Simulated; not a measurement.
# InSiSb3, PBE: a self-consistent calculation at fixed positions

Program: an electronic-structure code (development build), plane waves with its own PAW datasets. The cell is a known structure type with other elements put in, then strained and with its atoms displaced. It was generated, and needn't be a real material.

## Input

Lengths are in Å, energies in eV and positions fractional. Keys for the starting density, mixing and convergence are left out.

```yaml
crystal:
  lattice:
    - [3.502335, 5.902513, -0.104665]
    - [-3.267688, 5.767039, -0.126803]
    - [0.022323, -0.134758, 6.447937]
  atoms:
    - { symbol: In, position: [0.325204, 0.339357, 0.497342] }
    - { symbol: Si, position: [0.973666, 0.984419, 0.351942] }
    - { symbol: Sb, position: [0.028977, 0.64754, 0.229171] }
    - { symbol: Sb, position: [0.376836, 0.996454, 0.263911] }
    - { symbol: Sb, position: [0.63543, 0.350612, 0.258853] }
kpoints:
  mp_grid: { grid: [3, 3, 3], shift: [0.5, 0.0, 0.5] }
magnetization:
  spin_polarized: false
scf:
  occupations: { method: fermi_dirac }
  lower_state_search: "off"
hamiltonian:
  pseudopotentials: { kind: paw }
  xc: pbe
basis:
  ecutwfc: 420
```

## Result

- Free energy: -25682.1326 eV per cell, -5136.4265 eV per atom (its zero depends on the PAW datasets)
- Energy extrapolated to zero smearing: -25682.0719 eV per cell
- Valence electrons: 62
- k-points at the start of the run: 14
- Spin: not polarised

Electrons near each atom are the smooth valence density's integral over a sphere (radii in Å: In 1.40, Si 1.40, Sb 1.40). The spheres may overlap, only waves up to 11 Å⁻¹ are summed, and the values aren't ionic charges.

| Atom | Electrons |
|---|---|
| In 1 | 11.61 |
| Si 2 | 3.46 |
| Sb 3 | 13.29 |
| Sb 4 | 13.02 |
| Sb 5 | 13.09 |

Long-wave Fourier components of the smooth valence density, as its integral over the cell times exp(-iG·r), in electrons:

| h k l | d, Å | Re | Im |
|---|---|---|---|
| 0 0 1 | 6.444 | -13.2 | -41.7 |
| 1 0 0 | 5.957 | -7.19 | -10.9 |
| 1 1 0 | 5.827 | -4.76 | 13.5 |
| 0 1 0 | 5.752 | -5.42 | -8.70 |
| 1 1 -1 | 4.413 | -0.51 | -6.79 |
| 1 0 -1 | 4.405 | 7.11 | 5.62 |
| 0 1 -1 | 4.349 | 2.28 | 9.21 |
| 1 0 1 | 4.344 | 4.44 | 11.2 |
| 1 1 1 | 4.237 | 6.75 | -6.51 |
| 0 1 1 | 4.235 | 2.53 | 10.2 |
| 2 1 0 | 3.429 | -0.14 | 27.2 |
| 1 -1 0 | 3.383 | -6.66 | -21.9 |
| 1 2 0 | 3.312 | -6.39 | -23.4 |
| 0 0 2 | 3.222 | -19.9 | 1.83 |

This state isn't known to be the ground state.
